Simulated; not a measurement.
# Br4Cu4Se4Hg4, PBE: a self-consistent calculation at fixed positions

Program: an electronic-structure code (development build), plane waves with its own PAW datasets. The cell is a slab in vacuum. It was generated, and needn't be a real material.

## Input

Lengths are in Å, energies in eV and positions fractional. Keys for the starting density, mixing and convergence are left out.

```yaml
crystal:
  lattice:
    - [9.882793, 0.0, 0.0]
    - [-0.00489, 4.321786, 0.0]
    - [0.0, 0.0, 20.321955]
  atoms:
    - { symbol: Br, position: [0.228925, 0.993348, 0.37489] }
    - { symbol: Br, position: [0.719696, 0.988324, 0.406154] }
    - { symbol: Cu, position: [0.076304, 0.971212, 0.255471] }
    - { symbol: Cu, position: [0.388944, 0.013358, 0.256929] }
    - { symbol: Cu, position: [0.586254, 0.995862, 0.061572] }
    - { symbol: Cu, position: [0.914272, 0.004229, 0.061774] }
    - { symbol: Br, position: [0.242133, 0.998192, 0.172348] }
    - { symbol: Br, position: [0.740398, 0.003566, 0.149084] }
    - { symbol: Se, position: [0.002363, 0.500617, 0.057523] }
    - { symbol: Se, position: [0.495778, 0.48226, 0.051592] }
    - { symbol: Se, position: [0.501828, 0.491553, 0.269584] }
    - { symbol: Se, position: [0.964649, 0.500894, 0.266245] }
    - { symbol: Hg, position: [0.238118, 0.507192, 0.061047] }
    - { symbol: Hg, position: [0.733531, 0.490985, 0.257651] }
    - { symbol: Hg, position: [0.977905, 0.488112, 0.388211] }
    - { symbol: Hg, position: [0.479187, 0.490536, 0.388518] }
kpoints:
  mp_grid: { grid: [2, 4, 1], shift: [0.0, 0.0, 0.0] }
magnetization:
  spin_polarized: false
scf:
  occupations: { method: fermi_dirac }
  lower_state_search: "off"
hamiltonian:
  pseudopotentials: { kind: paw }
  xc: pbe
basis:
  ecutwfc: 420
```

## Result

- Free energy: -114763.6234 eV per cell, -7172.7265 eV per atom (its zero depends on the PAW datasets)
- Energy extrapolated to zero smearing: -114763.4879 eV per cell
- Valence electrons: 248
- k-points at the start of the run: 6
- Spin: not polarised

Electrons near each atom are the smooth valence density's integral over a sphere (radii in Å: Br 1.40, Cu 1.40, Se 1.40, Hg 1.40). The spheres may overlap, only waves up to 11 Å⁻¹ are summed, and the values aren't ionic charges.

| Atom | Electrons |
|---|---|
| Br 1 | 5.95 |
| Br 2 | 5.95 |
| Cu 3 | 18.48 |
| Cu 4 | 18.57 |
| Cu 5 | 18.53 |
| Cu 6 | 18.48 |
| Br 7 | 6.20 |
| Br 8 | 6.14 |
| Se 9 | 15.22 |
| Se 10 | 15.06 |
| Se 11 | 15.34 |
| Se 12 | 15.34 |
| Hg 13 | 18.66 |
| Hg 14 | 18.82 |
| Hg 15 | 18.47 |
| Hg 16 | 18.48 |

Long-wave Fourier components of the smooth valence density, as the integral over the cell of the density times exp(-iG·r), in electrons:

| h k l | d, Å | Re | Im |
|---|---|---|---|
| 0 0 1 | 20.322 | 43.7 | -167 |
| 0 0 2 | 10.161 | -18.5 | -8.46 |
| 1 0 0 | 9.883 | 0.87 | 1.62 |
| 1 0 1 | 8.888 | 2.45 | -2.08 |
| 1 0 -1 | 8.888 | 1.53 | -0.18 |
| 1 0 2 | 7.085 | -0.23 | -0.90 |
| 1 0 -2 | 7.085 | -0.58 | 5.04 |
| 0 0 3 | 6.774 | 65.2 | -35.6 |
| 1 0 3 | 5.587 | 1.54 | -2.46 |
| 1 0 -3 | 5.587 | -5.12 | -0.48 |
| 0 0 4 | 5.080 | 34.9 | -75.7 |
| 2 0 0 | 4.941 | 61.7 | 7.21 |
| 2 0 1 | 4.801 | 7.84 | -44.7 |
| 2 0 -1 | 4.801 | -5.83 | 30.0 |

This state isn't known to be the ground state.
